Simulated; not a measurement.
# Ge4Lu4Au4, PBE: a self-consistent calculation at fixed positions

Program: an electronic-structure code (development build), plane waves with its own PAW datasets. The cell is strained, with displaced atoms. It was generated, and needn't be a real material.

## Input

Lengths are in Å, energies in eV and positions fractional. Keys for the starting density, mixing and convergence are left out.

```yaml
crystal:
  lattice:
    - [6.647079, 3.954387, -0.06958]
    - [-2.12673, 3.800298, -0.086629]
    - [0.013853, -0.15456, 7.091999]
  atoms:
    - { symbol: Ge, position: [0.190557, 0.511677, 0.335076] }
    - { symbol: Ge, position: [0.673978, 0.981511, 0.23959] }
    - { symbol: Ge, position: [0.364207, 0.986448, 0.800937] }
    - { symbol: Ge, position: [0.823132, 0.586912, 0.78209] }
    - { symbol: Lu, position: [0.017684, 0.102265, 0.016193] }
    - { symbol: Lu, position: [0.506951, 0.49125, 0.010045] }
    - { symbol: Lu, position: [0.994979, 0.022194, 0.506311] }
    - { symbol: Lu, position: [0.541114, 0.429238, 0.486299] }
    - { symbol: Au, position: [0.181683, 0.456145, 0.729908] }
    - { symbol: Au, position: [0.670766, 0.989874, 0.764901] }
    - { symbol: Au, position: [0.316468, 0.021412, 0.238904] }
    - { symbol: Au, position: [0.833714, 0.500376, 0.203833] }
kpoints:
  mp_grid: { grid: [3, 4, 3], shift: [0.0, 0.5, 0.0] }
magnetization:
  spin_polarized: false
scf:
  occupations: { method: fermi_dirac }
  lower_state_search: "off"
hamiltonian:
  pseudopotentials: { kind: paw }
  xc: pbe
basis:
  ecutwfc: 420
```

## Result

- Free energy: -128712.3185 eV per cell, -10726.0265 eV per atom (its zero depends on the PAW datasets)
- Energy extrapolated to zero smearing: -128712.2560 eV per cell
- Valence electrons: 232
- k-points at the start of the run: 18
- Spin: not polarised

Electrons near each atom are the smooth valence density's integral over a sphere (radii in Å: Ge 1.40, Lu 1.40, Au 1.40). The spheres may overlap, only waves up to 11 Å⁻¹ are summed, and the values aren't ionic charges.

| Atom | Electrons |
|---|---|
| Ge 1 | 13.21 |
| Ge 2 | 13.23 |
| Ge 3 | 13.21 |
| Ge 4 | 13.57 |
| Lu 5 | 23.02 |
| Lu 6 | 22.95 |
| Lu 7 | 22.84 |
| Lu 8 | 22.87 |
| Au 9 | 17.97 |
| Au 10 | 18.35 |
| Au 11 | 18.09 |
| Au 12 | 18.13 |

Long-wave Fourier components of the smooth valence density, as the integral over the cell of the density times exp(-iG·r), in electrons:

| h k l | d, Å | Re | Im |
|---|---|---|---|
| 1 0 0 | 7.731 | -2.79 | 5.01 |
| 0 0 1 | 7.087 | 6.47 | -3.38 |
| 1 0 -1 | 5.270 | -3.21 | 5.16 |
| 1 0 1 | 5.179 | -6.28 | 3.30 |
| 0 1 0 | 4.351 | -0.29 | -21.0 |
| 2 0 0 | 3.865 | 18.9 | -11.0 |
| 1 1 0 | 3.834 | 15.8 | -8.23 |
| 0 1 -1 | 3.775 | 7.38 | -1.79 |
| 1 -1 0 | 3.750 | 35.1 | 1.25 |
| 0 1 1 | 3.644 | -3.16 | 1.59 |
| 0 0 2 | 3.543 | -9.85 | 4.00 |
| 1 1 -1 | 3.435 | 3.91 | -14.8 |
| 2 0 -1 | 3.419 | -5.51 | 13.6 |
| 2 0 1 | 3.369 | 8.71 | 15.1 |

This state isn't known to be the ground state.
